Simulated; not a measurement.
# HgLa2Cs2Se6, r2SCAN: a self-consistent calculation at fixed positions

Program: an electronic-structure code (development build), plane waves with its own PAW datasets. The cell is a crystal's, with a point defect. It was generated, and needn't be a real material.

## Input

Lengths are in Å, energies in eV and positions fractional. Keys for the starting density, mixing and convergence are left out.

```yaml
crystal:
  lattice:
    - [4.627465, 0.009266, -0.081256]
    - [2.297173, -7.639592, -0.01366]
    - [0.210613, 0.039112, -10.750833]
  atoms:
    - { symbol: Hg, position: [0.429564, 0.085581, 0.757622] }
    - { symbol: La, position: [0.078199, 0.994935, 0.991344] }
    - { symbol: La, position: [0.971478, 0.999277, 0.494539] }
    - { symbol: Cs, position: [0.754469, 0.481083, 0.749719] }
    - { symbol: Cs, position: [0.182552, 0.466413, 0.264808] }
    - { symbol: Se, position: [0.384717, 0.210269, 0.948697] }
    - { symbol: Se, position: [0.621718, 0.751563, 0.452047] }
    - { symbol: Se, position: [0.570218, 0.778642, 0.053511] }
    - { symbol: Se, position: [0.374938, 0.211072, 0.54226] }
    - { symbol: Se, position: [0.04645, 0.856614, 0.744733] }
    - { symbol: Se, position: [0.01267, 0.102361, 0.265603] }
kpoints:
  mp_grid: { grid: [4, 3, 2], shift: [0.5, 0.0, 0.5] }
magnetization:
  spin_polarized: false
scf:
  occupations: { method: cold, width: 0.0144 }
  lower_state_search: "off"
hamiltonian:
  pseudopotentials: { kind: paw }
  xc: r2scan
total_charge: -2
basis:
  ecutwfc: 500
```

## Result

- Free energy: -70597.3010 eV per cell, -6417.9365 eV per atom (its zero depends on the PAW datasets)
- Energy extrapolated to zero smearing: -70597.3010 eV per cell
- Valence electrons: 158
- k-points at the start of the run: 12
- Spin: not polarised

Electrons near each atom are the smooth valence density's integral over a sphere (radii in Å: Hg 1.40, La 1.40, Cs 1.40, Se 1.40). The spheres may overlap, only waves up to 11 Å⁻¹ are summed, and the values aren't ionic charges.

| Atom | Electrons |
|---|---|
| Hg 1 | 18.89 |
| La 2 | 8.49 |
| La 3 | 8.36 |
| Cs 4 | 6.72 |
| Cs 5 | 6.73 |
| Se 6 | 15.51 |
| Se 7 | 15.10 |
| Se 8 | 15.20 |
| Se 9 | 15.26 |
| Se 10 | 15.16 |
| Se 11 | 15.23 |

Long-wave Fourier components of the smooth valence density, as its integral over the cell times exp(-iG·r), in electrons:

| h k l | d, Å | Re | Im |
|---|---|---|---|
| 0 0 1 | 10.745 | -2.39 | 18.5 |
| 0 1 0 | 7.644 | 51.2 | -7.74 |
| 0 1 -1 | 6.250 | -3.25 | -13.4 |
| 0 1 1 | 6.208 | 7.78 | 13.9 |
| 0 0 2 | 5.373 | 4.54 | 6.52 |
| 1 0 0 | 4.432 | -14.9 | -16.4 |
| 1 1 0 | 4.422 | -24.7 | -8.69 |
| 0 1 -2 | 4.410 | -6.88 | 5.39 |
| 0 1 2 | 4.381 | 3.07 | 9.45 |
| 1 0 1 | 4.152 | 4.26 | -21.4 |
| 1 1 1 | 4.138 | -19.1 | -16.3 |
| 1 0 -1 | 4.044 | -15.6 | 8.33 |
| 1 1 -1 | 4.042 | 18.7 | 7.80 |
| 0 2 0 | 3.822 | -19.3 | -16.8 |

This state isn't known to be the ground state.
